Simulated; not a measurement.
# Cs2AgAuBr6, a composed functional: a self-consistent calculation at fixed positions

Program: an electronic-structure code (development build), plane waves with its own PAW datasets. The cell is a known structure type with other elements put in, at an estimated volume. It was generated, and needn't be a real material.

## Input

Lengths are in Å, energies in eV and positions fractional. Keys for the starting density, mixing and convergence are left out.

```yaml
crystal:
  lattice:
    - [0.0, 5.427923, 5.427923]
    - [5.427923, 0.0, 5.427923]
    - [5.427923, 5.427923, 0.0]
  atoms:
    - { symbol: Cs, position: [0.25, 0.25, 0.25] }
    - { symbol: Cs, position: [0.75, 0.75, 0.75] }
    - { symbol: Ag, position: [0.5, 0.5, 0.5] }
    - { symbol: Au, position: [0.0, 0.0, 0.0] }
    - { symbol: Br, position: [0.76, 0.24, 0.24] }
    - { symbol: Br, position: [0.24, 0.76, 0.24] }
    - { symbol: Br, position: [0.24, 0.76, 0.76] }
    - { symbol: Br, position: [0.76, 0.24, 0.76] }
    - { symbol: Br, position: [0.24, 0.24, 0.76] }
    - { symbol: Br, position: [0.76, 0.76, 0.24] }
kpoints:
  mp_grid: { grid: [2, 2, 2], shift: [0, 0, 0] }
magnetization:
  spin_polarized: false
scf:
  occupations: { method: fermi_dirac }
hamiltonian:
  pseudopotentials: { kind: paw }
  xc:
    exchange: pbe
    correlation: pbe
    exx: { coeff: 0.38, omega: 0.164 }
basis:
  ecutwfc: 420
```

## Result

The hybrid ran on the mesh above. Its free energy and density were then corrected to a 3×3×3 mesh, by adding the change that a PBE run showed between the two meshes.

- Free energy: -48831.0696 eV per cell, -4883.1070 eV per atom (its zero depends on the PAW datasets)
- Valence electrons: 98
- k-points at the start of the run: 3
- Spin: not polarised

Electrons near each atom are the smooth valence density's integral over a sphere (radii in Å: Cs 1.40, Ag 1.40, Au 1.40, Br 1.40). The spheres may overlap, only waves up to 11 Å⁻¹ are summed, and the values aren't ionic charges.

| Atom | Electrons |
|---|---|
| Cs 1 | 6.69 |
| Cs 2 | 6.69 |
| Ag 3 | 17.88 |
| Au 4 | 17.80 |
| Br 5 | 6.09 |
| Br 6 | 6.09 |
| Br 7 | 6.09 |
| Br 8 | 6.09 |
| Br 9 | 6.09 |
| Br 10 | 6.09 |

Long-wave Fourier components of the smooth valence density, as its integral over the cell times exp(-iG·r), in electrons:

| h k l | d, Å | Re | Im |
|---|---|---|---|
| 0 0 1 | 6.268 | 1.85 | 0.00 |
| 0 1 0 | 6.268 | 1.85 | 0.00 |
| 1 0 0 | 6.268 | 1.85 | 0.00 |
| 1 1 1 | 6.268 | 1.85 | 0.00 |
| 0 1 1 | 5.428 | 31.1 | 0.00 |
| 1 0 1 | 5.428 | 31.1 | 0.00 |
| 1 1 0 | 5.428 | 31.1 | 0.00 |
| 1 2 1 | 3.838 | 29.1 | 0.00 |
| 2 1 1 | 3.838 | 29.1 | 0.00 |
| 0 1 -1 | 3.838 | 29.1 | 0.00 |
| 1 0 -1 | 3.838 | 29.1 | 0.00 |
| 1 1 2 | 3.838 | 29.1 | 0.00 |
| 1 -1 0 | 3.838 | 29.1 | 0.00 |
| 0 2 1 | 3.273 | -1.32 | 0.00 |

This state isn't known to be the ground state.
